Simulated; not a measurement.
# O4Bi2IEr, LDA +U: a self-consistent calculation at fixed positions

Program: an electronic-structure code (development build), plane waves with its own PAW datasets. The cell matches entry 1521899 of the Crystallography Open Database, at 0.971 times its volume per atom.

## Input

Lengths are in Å, energies in eV and positions fractional. Keys for the starting density, mixing and convergence are left out.

```yaml
crystal:
  lattice:
    - [3.851172, 0.0, 0.0]
    - [0.0, 3.851172, 0.0]
    - [0.0, 0.0, 9.45961]
  atoms:
    - { symbol: O, position: [0.0, 0.5, 0.1395] }
    - { symbol: O, position: [0.5, 0.0, 0.1395] }
    - { symbol: O, position: [0.0, 0.5, 0.8605] }
    - { symbol: O, position: [0.5, 0.0, 0.8605] }
    - { symbol: Bi, position: [0.5, 0.5, 0.258] }
    - { symbol: Bi, position: [0.5, 0.5, 0.742] }
    - { symbol: I, position: [0.0, 0.0, 0.5] }
    - { symbol: Er, position: [0.0, 0.0, 0.0], spin: 3.0 }
kpoints:
  mp_grid: { grid: [5, 5, 2], shift: [0.5, 0.5, 0.5] }
magnetization:
  spin_polarized: true
scf:
  occupations: { method: fermi_dirac }
hamiltonian:
  pseudopotentials: { kind: paw }
  xc: lda
  hubbard:
    projectors: all-electron-ortho-atomic
    sites:
      - { species: Er, l: f, u_eff: 5.67 }
      - { species: O, l: p, u_eff: 0.0 }
    v: [{ species: [Er, O], l: [f, p], v: 0.72, r_cut: 2.801 }]
basis:
  ecutwfc: 420
```

## Result

- Free energy: -45615.8437 eV per cell, -5701.9805 eV per atom (its zero depends on the PAW datasets)
- Energy extrapolated to zero smearing: -45615.8437 eV per cell
- Valence electrons: 93
- k-points at the start of the run: 25 (the crystal's symmetry wasn't imposed)
- Spin: collinear
- Total spin moment of the cell: about 3.0 μB

Electrons near each atom are the smooth valence density's integral over a sphere (radii in Å: O 0.95, Bi 1.40, I 1.40, Er 1.40). The spheres may overlap, only waves up to 11 Å⁻¹ are summed, and the values aren't ionic charges. The spin moments are the program's own, from other spheres that don't overlap.

| Atom | Electrons | Spin moment, μB |
|---|---|---|
| O 1 | 5.68 | 0.01 |
| O 2 | 5.68 | 0.01 |
| O 3 | 5.68 | 0.01 |
| O 4 | 5.68 | 0.01 |
| Bi 5 | 12.79 | 0.00 |
| Bi 6 | 12.79 | 0.00 |
| I 7 | 15.12 | 0.00 |
| Er 8 | 20.02 | 2.93 |

Long-wave Fourier components of the smooth valence density, as its integral over the cell times exp(-iG·r), in electrons:

| h k l | d, Å | Re | Im |
|---|---|---|---|
| 0 0 1 | 9.460 | 18.4 | 0.00 |
| 0 0 2 | 4.730 | 5.54 | 0.00 |
| 0 1 0 | 3.851 | 9.30 | 0.00 |
| 1 0 0 | 3.851 | 9.29 | 0.00 |
| 0 1 1 | 3.567 | 5.41 | 0.00 |
| 0 1 -1 | 3.567 | 5.41 | 0.00 |
| 1 0 1 | 3.567 | 5.41 | 0.00 |
| 1 0 -1 | 3.567 | 5.41 | 0.00 |
| 0 0 3 | 3.153 | -9.36 | 0.00 |
| 0 1 2 | 2.986 | 40.0 | 0.00 |
| 0 1 -2 | 2.986 | 40.0 | 0.00 |
| 1 0 2 | 2.986 | 40.0 | 0.00 |
| 1 0 -2 | 2.986 | 40.0 | 0.00 |
| 1 1 0 | 2.723 | 19.9 | 0.00 |

This state isn't known to be the ground state. An open f shell has many self-consistent states, and a run often ends in a higher one.
